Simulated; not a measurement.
# Ba8Sb8Li8, PBE: a self-consistent calculation at fixed positions

Program: an electronic-structure code (development build), plane waves with its own PAW datasets. The cell is strained, with displaced atoms. It was generated, and needn't be a real material.

## Input

Lengths are in Å, energies in eV and positions fractional. Keys for the starting density, mixing and convergence are left out.

```yaml
crystal:
  lattice:
    - [7.197377, 4.168308, -0.001186]
    - [-4.813124, 8.362378, 0.020393]
    - [4.791496, 0.009181, 8.853291]
  atoms:
    - { symbol: Ba, position: [0.998041, 0.008975, 0.980259] }
    - { symbol: Ba, position: [0.004314, 0.50411, 0.019656] }
    - { symbol: Ba, position: [0.490587, 0.230701, 0.993203] }
    - { symbol: Ba, position: [0.510262, 0.745346, 0.998694] }
    - { symbol: Ba, position: [0.225627, 0.376139, 0.501029] }
    - { symbol: Ba, position: [0.253086, 0.865355, 0.51181] }
    - { symbol: Ba, position: [0.758366, 0.130499, 0.500563] }
    - { symbol: Ba, position: [0.754228, 0.627652, 0.493557] }
    - { symbol: Sb, position: [0.198761, 0.044038, 0.254257] }
    - { symbol: Sb, position: [0.213384, 0.562714, 0.264594] }
    - { symbol: Sb, position: [0.720259, 0.310827, 0.248457] }
    - { symbol: Sb, position: [0.724787, 0.808218, 0.245556] }
    - { symbol: Sb, position: [0.276533, 0.18662, 0.761414] }
    - { symbol: Sb, position: [0.303862, 0.693379, 0.762544] }
    - { symbol: Sb, position: [0.824271, 0.444286, 0.73633] }
    - { symbol: Sb, position: [0.789786, 0.935275, 0.743766] }
    - { symbol: Li, position: [0.058023, 0.312437, 0.234319] }
    - { symbol: Li, position: [0.049176, 0.803778, 0.243289] }
    - { symbol: Li, position: [0.550242, 0.067119, 0.26521] }
    - { symbol: Li, position: [0.546411, 0.573947, 0.248139] }
    - { symbol: Li, position: [0.455353, 0.428053, 0.74585] }
    - { symbol: Li, position: [0.469269, 0.930241, 0.749484] }
    - { symbol: Li, position: [0.937696, 0.18368, 0.756046] }
    - { symbol: Li, position: [0.968237, 0.678501, 0.762662] }
kpoints:
  mp_grid: { grid: [3, 2, 2], shift: [0.5, 0.0, 0.5] }
magnetization:
  spin_polarized: false
scf:
  occupations: { method: gaussian, width: 0.1263 }
  lower_state_search: "off"
hamiltonian:
  pseudopotentials: { kind: paw }
  xc: pbe
basis:
  ecutwfc: 420
```

## Result

- Free energy: -101131.3539 eV per cell, -4213.8064 eV per atom (its zero depends on the PAW datasets)
- Energy extrapolated to zero smearing: -101131.3539 eV per cell
- Valence electrons: 224
- k-points at the start of the run: 6
- Spin: not polarised

Electrons near each atom are the smooth valence density's integral over a sphere (radii in Å: Ba 1.40, Sb 1.40, Li 1.40). The spheres may overlap, only waves up to 11 Å⁻¹ are summed, and the values aren't ionic charges.

| Atom | Electrons |
|---|---|
| Ba 1 | 7.40 |
| Ba 2 | 7.39 |
| Ba 3 | 7.37 |
| Ba 4 | 7.38 |
| Ba 5 | 7.40 |
| Ba 6 | 7.38 |
| Ba 7 | 7.38 |
| Ba 8 | 7.39 |
| Sb 9 | 13.21 |
| Sb 10 | 13.27 |
| Sb 11 | 13.23 |
| Sb 12 | 13.25 |
| Sb 13 | 13.24 |
| Sb 14 | 13.25 |
| Sb 15 | 13.26 |
| Sb 16 | 13.27 |
| Li 17 | 2.71 |
| Li 18 | 2.79 |
| Li 19 | 2.65 |
| Li 20 | 2.73 |
| Li 21 | 2.64 |
| Li 22 | 2.79 |
| Li 23 | 2.74 |
| Li 24 | 2.75 |

Long-wave Fourier components of the smooth valence density, as the integral over the cell of the density times exp(-iG·r), in electrons:

| h k l | d, Å | Re | Im |
|---|---|---|---|
| 0 1 0 | 9.320 | 0.69 | 2.82 |
| 0 0 1 | 8.859 | -0.49 | 0.73 |
| 1 0 0 | 7.530 | 7.16 | -0.14 |
| 1 0 1 | 7.528 | -0.45 | -2.25 |
| 0 1 -1 | 7.457 | 1.39 | -2.76 |
| 1 1 0 | 6.208 | -2.43 | -3.22 |
| 1 -1 1 | 6.191 | -0.57 | -0.66 |
| 0 1 1 | 5.723 | 3.25 | 2.15 |
| 1 1 1 | 5.570 | 1.04 | -3.14 |
| 1 -1 0 | 5.560 | -2.02 | 4.11 |
| 1 0 -1 | 4.816 | -3.80 | -1.15 |
| 1 0 2 | 4.815 | 4.36 | -2.25 |
| 1 1 -1 | 4.706 | -3.37 | 3.25 |
| 1 -1 2 | 4.698 | -1.39 | 2.28 |

This state isn't known to be the ground state.
